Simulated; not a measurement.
# Si2S2Pr2, r2SCAN: a self-consistent calculation at fixed positions

Program: an electronic-structure code (development build), plane waves with its own PAW datasets. The cell is a known structure type with other elements put in, at an estimated volume. It was generated, and needn't be a real material.

## Input

Lengths are in Å, energies in eV and positions fractional. Keys for the starting density, mixing and convergence are left out.

```yaml
crystal:
  lattice:
    - [3.74939962, 0.0, 0.0]
    - [0.0, 3.74939962, 0.0]
    - [0.0, 0.0, 8.5213615]
  atoms:
    - { symbol: Si, position: [0.0, 0.0, 0.0] }
    - { symbol: Si, position: [0.5, 0.5, 0.0] }
    - { symbol: S, position: [0.0, 0.5, 0.615] }
    - { symbol: S, position: [0.5, 0.0, 0.385] }
    - { symbol: Pr, position: [0.0, 0.5, 0.269] }
    - { symbol: Pr, position: [0.5, 0.0, 0.731] }
kpoints:
  mp_grid: { grid: [5, 5, 2], shift: [0.0, 0.0, 0.5] }
magnetization:
  spin_polarized: false
scf:
  occupations: { method: fermi_dirac, width: 0.011 }
  lower_state_search: standard
hamiltonian:
  pseudopotentials: { kind: paw }
  xc: r2scan
basis:
  ecutwfc: 500
```

## Result

- Free energy: -16992.4189 eV per cell, -2832.0698 eV per atom (its zero depends on the PAW datasets)
- Energy extrapolated to zero smearing: -16992.4130 eV per cell
- Valence electrons: 46
- k-points at the start of the run: 6
- Spin: not polarised

Electrons near each atom are the smooth valence density's integral over a sphere (radii in Å: Si 1.40, S 1.32, Pr 1.40). The spheres may overlap, only waves up to 11 Å⁻¹ are summed, and the values aren't ionic charges.

| Atom | Electrons |
|---|---|
| Si 1 | 3.37 |
| Si 2 | 3.37 |
| S 3 | 5.43 |
| S 4 | 5.43 |
| Pr 5 | 10.47 |
| Pr 6 | 10.47 |

Long-wave Fourier components of the smooth valence density, as its integral over the cell times exp(-iG·r), in electrons:

| h k l | d, Å | Re | Im |
|---|---|---|---|
| 0 0 1 | 8.521 | -3.99 | 0.00 |
| 0 0 2 | 4.261 | -10.7 | 0.00 |
| 0 1 1 | 3.432 | 0.00 | 8.78 |
| 0 1 -1 | 3.432 | 0.00 | -8.78 |
| 1 0 1 | 3.432 | 0.00 | -8.78 |
| 1 0 -1 | 3.432 | 0.00 | 8.78 |
| 0 0 3 | 2.841 | 7.78 | 0.00 |
| 0 1 2 | 2.815 | 0.00 | 2.44 |
| 0 1 -2 | 2.815 | 0.00 | -2.44 |
| 1 0 2 | 2.815 | 0.00 | -2.44 |
| 1 0 -2 | 2.815 | 0.00 | 2.44 |
| 1 1 0 | 2.651 | -11.8 | 0.00 |
| 1 -1 0 | 2.651 | -11.8 | 0.00 |
| 1 1 1 | 2.531 | 4.89 | 0.00 |

This state isn't known to be the ground state.
